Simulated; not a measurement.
# Nb2Sn6, PBEsol: a self-consistent calculation at fixed positions

Program: an electronic-structure code (development build), plane waves with its own PAW datasets. The cell is a known structure type with other elements put in, at an estimated volume. It was generated, and needn't be a real material.

## Input

Lengths are in Å, energies in eV and positions fractional. Keys for the starting density, mixing and convergence are left out.

```yaml
crystal:
  lattice:
    - [6.258925, 0.0, 0.0]
    - [0.0, 5.205564, 0.0]
    - [0.0, 0.0, 5.560767]
  atoms:
    - { symbol: Nb, position: [0.0, 0.0, 0.667] }
    - { symbol: Nb, position: [0.5, 0.5, 0.333] }
    - { symbol: Sn, position: [0.0, 0.5, 0.333] }
    - { symbol: Sn, position: [0.5, 0.0, 0.667] }
    - { symbol: Sn, position: [0.25, 0.0, 0.167] }
    - { symbol: Sn, position: [0.75, 0.0, 0.167] }
    - { symbol: Sn, position: [0.75, 0.5, 0.833] }
    - { symbol: Sn, position: [0.25, 0.5, 0.833] }
kpoints:
  mp_grid: { grid: [3, 4, 3], shift: [0.0, 0.5, 0.5] }
magnetization:
  spin_polarized: false
scf:
  occupations: { method: fermi_dirac, width: 0.0126 }
  lower_state_search: "off"
hamiltonian:
  pseudopotentials: { kind: paw }
  xc: pbesol
basis:
  ecutwfc: 420
```

## Result

- Free energy: -44687.8739 eV per cell, -5585.9842 eV per atom (its zero depends on the PAW datasets)
- Energy extrapolated to zero smearing: -44687.8696 eV per cell
- Valence electrons: 110
- k-points at the start of the run: 8
- Spin: not polarised

Electrons near each atom are the smooth valence density's integral over a sphere (radii in Å: Nb 1.40, Sn 1.40). The spheres may overlap, only waves up to 11 Å⁻¹ are summed, and the values aren't ionic charges.

| Atom | Electrons |
|---|---|
| Nb 1 | 11.14 |
| Nb 2 | 11.14 |
| Sn 3 | 12.28 |
| Sn 4 | 12.28 |
| Sn 5 | 12.28 |
| Sn 6 | 12.28 |
| Sn 7 | 12.28 |
| Sn 8 | 12.28 |

Long-wave Fourier components of the smooth valence density, as its integral over the cell times exp(-iG·r), in electrons:

| h k l | d, Å | Re | Im |
|---|---|---|---|
| 0 0 1 | 5.561 | 1.17 | 0.00 |
| 1 0 1 | 4.157 | 0.00 | -2.04 |
| 1 0 -1 | 4.157 | 0.00 | 2.04 |
| 1 1 0 | 4.002 | -2.48 | 0.00 |
| 1 -1 0 | 4.002 | -2.48 | 0.00 |
| 0 1 1 | 3.800 | 0.00 | -2.18 |
| 0 1 -1 | 3.800 | 0.00 | 2.18 |
| 1 1 1 | 3.248 | 1.41 | 0.00 |
| 1 1 -1 | 3.248 | 1.41 | 0.00 |
| 1 -1 1 | 3.248 | 1.41 | 0.00 |
| 1 -1 -1 | 3.248 | 1.41 | 0.00 |
| 2 0 0 | 3.130 | -2.76 | 0.00 |
| 0 0 2 | 2.780 | -29.2 | 0.00 |
| 2 0 1 | 2.727 | -28.2 | 0.00 |

This state isn't known to be the ground state.
